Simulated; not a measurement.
# Au3Zn, r2SCAN: a self-consistent calculation at fixed positions

Program: an electronic-structure code (development build), plane waves with its own PAW datasets. The cell is a known structure type with other elements put in, at an estimated volume. It was generated, and needn't be a real material.

## Input

Lengths are in Å, energies in eV and positions fractional. Keys for the starting density, mixing and convergence are left out.

```yaml
crystal:
  lattice:
    - [4.127356, 0.0, 0.0]
    - [0.0, 4.127356, 0.0]
    - [0.0, 0.0, 4.127356]
  atoms:
    - { symbol: Au, position: [0.0, 0.5, 0.5] }
    - { symbol: Au, position: [0.5, 0.0, 0.5] }
    - { symbol: Au, position: [0.5, 0.5, 0.0] }
    - { symbol: Zn, position: [0.0, 0.0, 0.0] }
kpoints:
  mp_grid: { grid: [4, 4, 4], shift: [0.0, 0.0, 0.0] }
magnetization:
  spin_polarized: false
scf:
  occupations: { method: tetrahedron }
  lower_state_search: "off"
hamiltonian:
  pseudopotentials: { kind: paw }
  xc: r2scan
basis:
  ecutwfc: 500
```

## Result

- Free energy: -42816.7283 eV per cell, -10704.1821 eV per atom (its zero depends on the PAW datasets)
- Valence electrons: 69
- k-points at the start of the run: 10
- Spin: not polarised

Electrons near each atom are the smooth valence density's integral over a sphere (radii in Å: Au 1.40, Zn 1.40). The spheres may overlap, only waves up to 11 Å⁻¹ are summed, and the values aren't ionic charges.

| Atom | Electrons |
|---|---|
| Au 1 | 17.85 |
| Au 2 | 17.85 |
| Au 3 | 17.85 |
| Zn 4 | 11.06 |

Long-wave Fourier components of the smooth valence density, as the integral over the cell of the density times exp(-iG·r), in electrons:

| h k l | d, Å | Re | Im |
|---|---|---|---|
| 0 0 1 | 4.127 | -4.86 | 0.00 |
| 0 1 0 | 4.127 | -4.86 | 0.00 |
| 1 0 0 | 4.127 | -4.86 | 0.00 |
| 0 1 1 | 2.918 | -3.17 | 0.00 |
| 0 1 -1 | 2.918 | -3.17 | 0.00 |
| 1 0 1 | 2.918 | -3.17 | 0.00 |
| 1 0 -1 | 2.918 | -3.17 | 0.00 |
| 1 1 0 | 2.918 | -3.17 | 0.00 |
| 1 -1 0 | 2.918 | -3.17 | 0.00 |
| 1 1 1 | 2.383 | 34.7 | 0.00 |
| 1 1 -1 | 2.383 | 34.7 | 0.00 |
| 1 -1 1 | 2.383 | 34.7 | 0.00 |
| 1 -1 -1 | 2.383 | 34.7 | 0.00 |
| 0 0 2 | 2.064 | 28.9 | 0.00 |

This state isn't known to be the ground state.
